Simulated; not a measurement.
# Pd2Si2Yb, a composed functional: a self-consistent calculation at fixed positions

Program: an electronic-structure code (development build), plane waves with its own PAW datasets. The cell is a known structure type with other elements put in, at an estimated volume. It was generated, and needn't be a real material.

## Input

Lengths are in Å, energies in eV and positions fractional. Keys for the starting density, mixing and convergence are left out.

```yaml
crystal:
  lattice:
    - [0.0, 4.10185504, 0.0]
    - [4.10185504, 0.0, 0.0]
    - [2.05092802, 2.05092802, -4.94048365]
  atoms:
    - { symbol: Pd, position: [0.75, 0.25, 0.5], spin: 1.0 }
    - { symbol: Pd, position: [0.25, 0.75, 0.5], spin: 1.0 }
    - { symbol: Si, position: [0.375, 0.375, 0.25], spin: 0.0 }
    - { symbol: Si, position: [0.625, 0.625, 0.75], spin: 0.0 }
    - { symbol: Yb, position: [0.0, 0.0, 0.0], spin: 1.0 }
kpoints:
  mp_grid: { grid: [5, 5, 4], shift: [0, 0, 0] }
magnetization:
  spin_polarized: true
scf:
  occupations: { method: cold, width: 0.0674 }
hamiltonian:
  pseudopotentials: { kind: paw }
  xc:
    exchange: pbe
    correlation: pbe
    exx: [{ coeff: 0.155, omega: 0.866 }, { coeff: 0.037 }]
basis:
  ecutwfc: 420
```

## Result

- Free energy: -29018.6211 eV per cell, -5803.7242 eV per atom (its zero depends on the PAW datasets)
- Energy extrapolated to zero smearing: -29018.6211 eV per cell
- Valence electrons: 68
- k-points at the start of the run: 33
- Spin: collinear
- Total spin moment of the cell: about 0.1 μB

Electrons near each atom are the smooth valence density's integral over a sphere (radii in Å: Pd 1.40, Si 1.40, Yb 1.40). The spheres may overlap, only waves up to 11 Å⁻¹ are summed, and the values aren't ionic charges. The spin moments are the program's own, from other spheres that don't overlap.

| Atom | Electrons | Spin moment, μB |
|---|---|---|
| Pd 1 | 17.70 | 0.01 |
| Pd 2 | 17.70 | 0.01 |
| Si 3 | 3.78 | 0.00 |
| Si 4 | 3.78 | 0.00 |
| Yb 5 | 22.08 | 0.01 |

Long-wave Fourier components of the smooth valence density, as its integral over the cell times exp(-iG·r), in electrons:

| h k l | d, Å | Re | Im |
|---|---|---|---|
| 0 0 1 | 4.941 | -9.94 | 0.00 |
| 0 1 0 | 3.788 | 16.0 | 0.00 |
| 0 1 1 | 3.788 | 16.0 | 0.00 |
| 1 0 0 | 3.788 | 16.0 | 0.00 |
| 1 0 1 | 3.788 | 16.0 | 0.00 |
| 1 1 1 | 2.900 | -4.65 | 0.00 |
| 1 -1 0 | 2.900 | -4.64 | 0.00 |
| 0 1 2 | 2.568 | 15.7 | 0.00 |
| 1 0 2 | 2.568 | 15.7 | 0.00 |
| 0 1 -1 | 2.568 | 15.7 | 0.00 |
| 1 0 -1 | 2.568 | 15.7 | 0.00 |
| 1 -1 1 | 2.501 | 34.2 | 0.00 |
| 1 -1 -1 | 2.501 | 34.2 | 0.00 |
| 1 1 0 | 2.501 | 34.2 | 0.00 |

This state isn't known to be the ground state.
